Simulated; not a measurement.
# O6Sr2GdRe, PBE: a self-consistent calculation at fixed positions

Program: an electronic-structure code (development build), plane waves with its own PAW datasets. The cell is strained, with displaced atoms. It was generated, and needn't be a real material.

## Input

Lengths are in Å, energies in eV and positions fractional. Keys for the starting density, mixing and convergence are left out.

```yaml
crystal:
  lattice:
    - [-0.001399, 4.11879, 4.123376]
    - [4.122953, -0.00072, 4.122697]
    - [4.120933, 4.116091, 0.0013]
  atoms:
    - { symbol: O, position: [0.763127, 0.233068, 0.240696] }
    - { symbol: O, position: [0.253111, 0.738296, 0.256561] }
    - { symbol: O, position: [0.26066, 0.755173, 0.742153] }
    - { symbol: O, position: [0.729357, 0.260068, 0.75286] }
    - { symbol: O, position: [0.247599, 0.241055, 0.769929] }
    - { symbol: O, position: [0.743092, 0.750228, 0.256852] }
    - { symbol: Sr, position: [0.265558, 0.247679, 0.260048] }
    - { symbol: Sr, position: [0.743806, 0.758219, 0.747623] }
    - { symbol: Gd, position: [0.504736, 0.508824, 0.482796] }
    - { symbol: Re, position: [0.988621, 0.017209, 0.007387] }
kpoints:
  mp_grid: { grid: [4, 4, 4], shift: [0.5, 0.0, 0.5] }
magnetization:
  spin_polarized: false
scf:
  occupations: { method: fermi_dirac }
  lower_state_search: "off"
hamiltonian:
  pseudopotentials: { kind: paw }
  xc: pbe
basis:
  ecutwfc: 420
```

## Result

- Free energy: -30694.7400 eV per cell, -3069.4740 eV per atom (its zero depends on the PAW datasets)
- Energy extrapolated to zero smearing: -30694.3900 eV per cell
- Valence electrons: 89
- k-points at the start of the run: 32
- Spin: not polarised

Electrons near each atom are the smooth valence density's integral over a sphere (radii in Å: O 0.95, Sr 1.40, Gd 1.40, Re 1.40). The spheres may overlap, only waves up to 11 Å⁻¹ are summed, and the values aren't ionic charges.

| Atom | Electrons |
|---|---|
| O 1 | 5.78 |
| O 2 | 5.72 |
| O 3 | 5.66 |
| O 4 | 5.68 |
| O 5 | 5.69 |
| O 6 | 5.72 |
| Sr 7 | 7.97 |
| Sr 8 | 7.96 |
| Gd 9 | 16.89 |
| Re 10 | 13.99 |

Long-wave Fourier components of the smooth valence density, as its integral over the cell times exp(-iG·r), in electrons:

| h k l | d, Å | Re | Im |
|---|---|---|---|
| 1 0 0 | 4.760 | -4.62 | 1.14 |
| 0 1 0 | 4.759 | -2.02 | -0.35 |
| 1 1 1 | 4.758 | -1.52 | -1.23 |
| 0 0 1 | 4.756 | -2.86 | -1.98 |
| 0 1 1 | 4.123 | 21.5 | -2.16 |
| 1 1 0 | 4.122 | 21.5 | -1.24 |
| 1 0 1 | 4.118 | 21.6 | 0.91 |
| 1 2 1 | 2.915 | 18.1 | -2.77 |
| 1 0 -1 | 2.915 | 18.1 | 0.33 |
| 1 -1 0 | 2.915 | 18.2 | 2.13 |
| 2 1 1 | 2.914 | 18.1 | -2.35 |
| 0 1 -1 | 2.913 | 18.1 | -3.57 |
| 1 1 2 | 2.912 | 17.9 | -2.12 |
| 1 -1 -1 | 2.486 | -3.62 | 2.26 |

This state isn't known to be the ground state.
